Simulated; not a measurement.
# S2Na4, a composed functional: a self-consistent calculation at fixed positions

Program: an electronic-structure code (development build), plane waves with its own PAW datasets. The cell is a slab in vacuum. It was generated, and needn't be a real material.

## Input

Lengths are in Å, energies in eV and positions fractional. Keys for the starting density, mixing and convergence are left out.

```yaml
crystal:
  lattice:
    - [4.617021, 0.0, 0.0]
    - [-0.079323, 4.554479, 0.0]
    - [0.0, 0.0, 18.767481]
  atoms:
    - { symbol: S, position: [0.870179, 0.062461, 0.044611] }
    - { symbol: S, position: [0.3892, 0.628738, 0.217811] }
    - { symbol: Na, position: [0.92518, 0.636712, 0.137954] }
    - { symbol: Na, position: [0.436614, 0.093009, 0.302295] }
    - { symbol: Na, position: [0.39109, 0.082684, 0.13748] }
    - { symbol: Na, position: [0.902246, 0.574617, 0.312091] }
kpoints:
  mp_grid: { grid: [4, 4, 1], shift: [0.5, 0.0, 0.0] }
magnetization:
  spin_polarized: false
scf:
  occupations: { method: fermi_dirac, width: 0.0678 }
  lower_state_search: "off"
hamiltonian:
  pseudopotentials: { kind: paw }
  xc: { exchange: { rpw86: 0.44, rpbe: 0.56 }, correlation: lda }
basis:
  ecutwfc: 420
```

## Result

- Free energy: -7871.4025 eV per cell, -1311.9004 eV per atom (its zero depends on the PAW datasets)
- Energy extrapolated to zero smearing: -7871.3524 eV per cell
- Valence electrons: 48
- k-points at the start of the run: 8
- Spin: not polarised

Electrons near each atom are the smooth valence density's integral over a sphere (radii in Å: S 1.32, Na 1.40). The spheres may overlap, only waves up to 11 Å⁻¹ are summed, and the values aren't ionic charges.

| Atom | Electrons |
|---|---|
| S 1 | 5.07 |
| S 2 | 5.39 |
| Na 3 | 8.35 |
| Na 4 | 8.30 |
| Na 5 | 8.34 |
| Na 6 | 8.25 |

Long-wave Fourier components of the smooth valence density, as its integral over the cell times exp(-iG·r), in electrons:

| h k l | d, Å | Re | Im |
|---|---|---|---|
| 0 0 1 | 18.767 | 12.3 | -37.4 |
| 0 0 2 | 9.384 | -15.9 | -10.9 |
| 0 0 3 | 6.256 | 0.82 | -0.22 |
| 0 0 4 | 4.692 | -7.42 | -10.9 |
| 1 0 0 | 4.616 | -0.37 | 0.37 |
| 0 1 0 | 4.554 | 2.16 | 2.82 |
| 1 0 1 | 4.483 | 0.93 | 3.59 |
| 1 0 -1 | 4.483 | 4.32 | -1.85 |
| 0 1 1 | 4.426 | 8.20 | 1.28 |
| 0 1 -1 | 4.426 | 1.38 | -0.52 |
| 1 0 2 | 4.142 | 4.25 | 3.37 |
| 1 0 -2 | 4.142 | 8.22 | 5.43 |
| 0 1 2 | 4.097 | 7.72 | -6.94 |
| 0 1 -2 | 4.097 | 2.97 | -0.20 |

This state isn't known to be the ground state.
